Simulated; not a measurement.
# Y2S2, PBE: a self-consistent calculation at fixed positions

Program: an electronic-structure code (development build), plane waves with its own PAW datasets. The cell is strained, with displaced atoms. It was generated, and needn't be a real material.

## Input

Lengths are in Å, energies in eV and positions fractional. Keys for the starting density, mixing and convergence are left out.

```yaml
crystal:
  lattice:
    - [-2.76497, -0.04208, 2.841092]
    - [2.756639, -0.099543, 2.832762]
    - [-0.057463, 5.420075, -0.141623]
  atoms:
    - { symbol: "Y", position: [0.991884, 0.988716, 0.532485] }
    - { symbol: "Y", position: [0.444133, 0.519103, 0.029664] }
    - { symbol: S, position: [0.07713, 0.999478, 0.023426] }
    - { symbol: S, position: [0.499769, 0.583369, 0.50591] }
kpoints:
  mp_grid: { grid: [5, 5, 4], shift: [0.5, 0.5, 0.5] }
magnetization:
  spin_polarized: false
scf:
  occupations: { method: fermi_dirac }
  lower_state_search: "off"
hamiltonian:
  pseudopotentials: { kind: paw }
  xc: pbe
basis:
  ecutwfc: 420
```

## Result

- Free energy: -9508.0957 eV per cell, -2377.0239 eV per atom (its zero depends on the PAW datasets)
- Energy extrapolated to zero smearing: -9508.0475 eV per cell
- Valence electrons: 34
- k-points at the start of the run: 50
- Spin: not polarised

Electrons near each atom are the smooth valence density's integral over a sphere (radii in Å: Y 1.40, S 1.32). The spheres may overlap, only waves up to 11 Å⁻¹ are summed, and the values aren't ionic charges.

| Atom | Electrons |
|---|---|
| Y 1 | 9.04 |
| Y 2 | 9.16 |
| S 3 | 5.62 |
| S 4 | 5.56 |

Long-wave Fourier components of the smooth valence density, as its integral over the cell times exp(-iG·r), in electrons:

| h k l | d, Å | Re | Im |
|---|---|---|---|
| 0 0 1 | 5.414 | -0.01 | -0.37 |
| 1 0 0 | 3.962 | -0.04 | -3.89 |
| 0 1 0 | 3.947 | 0.54 | 3.29 |
| 0 1 -1 | 3.269 | -5.63 | -2.99 |
| 1 0 -1 | 3.229 | -4.61 | -5.36 |
| 1 0 1 | 3.167 | -5.80 | -1.94 |
| 0 1 1 | 3.115 | -5.45 | 0.44 |
| 1 1 0 | 2.834 | 13.9 | -0.56 |
| 1 -1 0 | 2.760 | 13.0 | 2.13 |
| 0 0 2 | 2.707 | 12.8 | -4.33 |
| 1 1 -1 | 2.565 | 0.00 | 0.66 |
| 1 -1 1 | 2.480 | -0.21 | 0.15 |
| 1 1 1 | 2.460 | -0.03 | 0.39 |
| 1 -1 -1 | 2.438 | -0.60 | 0.24 |

This state isn't known to be the ground state.
